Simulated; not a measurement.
# S4Na6Au2, a composed functional: a self-consistent calculation at fixed positions

Program: an electronic-structure code (development build), plane waves with its own PAW datasets. The cell is strained, with displaced atoms. It was generated, and needn't be a real material.

## Input

Lengths are in Å, energies in eV and positions fractional. Keys for the starting density, mixing and convergence are left out.

```yaml
crystal:
  lattice:
    - [3.6836, 2.218118, 5.478859]
    - [-3.80618, 2.155142, 5.587867]
    - [-0.115828, -4.297366, 5.503311]
  atoms:
    - { symbol: S, position: [0.123037, 0.116476, 0.153001] }
    - { symbol: S, position: [0.391203, 0.359233, 0.353071] }
    - { symbol: S, position: [0.833519, 0.840549, 0.879216] }
    - { symbol: S, position: [0.626865, 0.633422, 0.635979] }
    - { symbol: Na, position: [0.974119, 0.545623, 0.257317] }
    - { symbol: Na, position: [0.259277, 0.012564, 0.501195] }
    - { symbol: Na, position: [0.508204, 0.237366, 0.992205] }
    - { symbol: Na, position: [0.039309, 0.488709, 0.750586] }
    - { symbol: Na, position: [0.729274, 0.009764, 0.488969] }
    - { symbol: Na, position: [0.451311, 0.779206, 0.027692] }
    - { symbol: Au, position: [0.014874, 0.997314, 0.967241] }
    - { symbol: Au, position: [0.484006, 0.51945, 0.480474] }
kpoints:
  mp_grid: { grid: [3, 3, 3], shift: [0.5, 0.0, 0.0] }
magnetization:
  spin_polarized: false
scf:
  occupations: { method: fermi_dirac, width: 0.0423 }
  lower_state_search: "off"
hamiltonian:
  pseudopotentials: { kind: paw }
  xc: { exchange: r2scan, correlation: pbe }
basis:
  ecutwfc: 500
```

## Result

- Free energy: -38890.5079 eV per cell, -3240.8757 eV per atom (its zero depends on the PAW datasets)
- Energy extrapolated to zero smearing: -38890.5079 eV per cell
- Valence electrons: 116
- k-points at the start of the run: 14
- Spin: not polarised

Electrons near each atom are the smooth valence density's integral over a sphere (radii in Å: S 1.32, Na 1.40, Au 1.40). The spheres may overlap, only waves up to 11 Å⁻¹ are summed, and the values aren't ionic charges.

| Atom | Electrons |
|---|---|
| S 1 | 5.46 |
| S 2 | 5.68 |
| S 3 | 5.42 |
| S 4 | 5.46 |
| Na 5 | 8.27 |
| Na 6 | 8.33 |
| Na 7 | 8.27 |
| Na 8 | 8.29 |
| Na 9 | 8.33 |
| Na 10 | 8.38 |
| Au 11 | 17.97 |
| Au 12 | 18.21 |

Long-wave Fourier components of the smooth valence density, as the integral over the cell of the density times exp(-iG·r), in electrons:

| h k l | d, Å | Re | Im |
|---|---|---|---|
| 0 1 0 | 6.060 | 2.45 | 3.58 |
| 1 0 0 | 6.034 | -2.81 | -4.67 |
| 0 0 1 | 6.018 | -0.47 | -0.99 |
| 1 1 1 | 5.521 | 0.43 | -1.03 |
| 0 1 1 | 5.181 | 19.5 | 3.17 |
| 1 1 0 | 5.129 | 13.3 | 0.35 |
| 1 0 1 | 5.010 | 18.1 | 4.16 |
| 1 0 -1 | 3.771 | 25.5 | -5.89 |
| 1 -1 0 | 3.743 | 22.8 | -0.85 |
| 0 1 -1 | 3.716 | 24.8 | -2.66 |
| 1 2 1 | 3.531 | 27.1 | -0.55 |
| 1 1 2 | 3.475 | 21.1 | 3.90 |
| 2 1 1 | 3.465 | 22.5 | 2.43 |
| 1 -1 -1 | 3.217 | 0.93 | -5.16 |

This state isn't known to be the ground state.
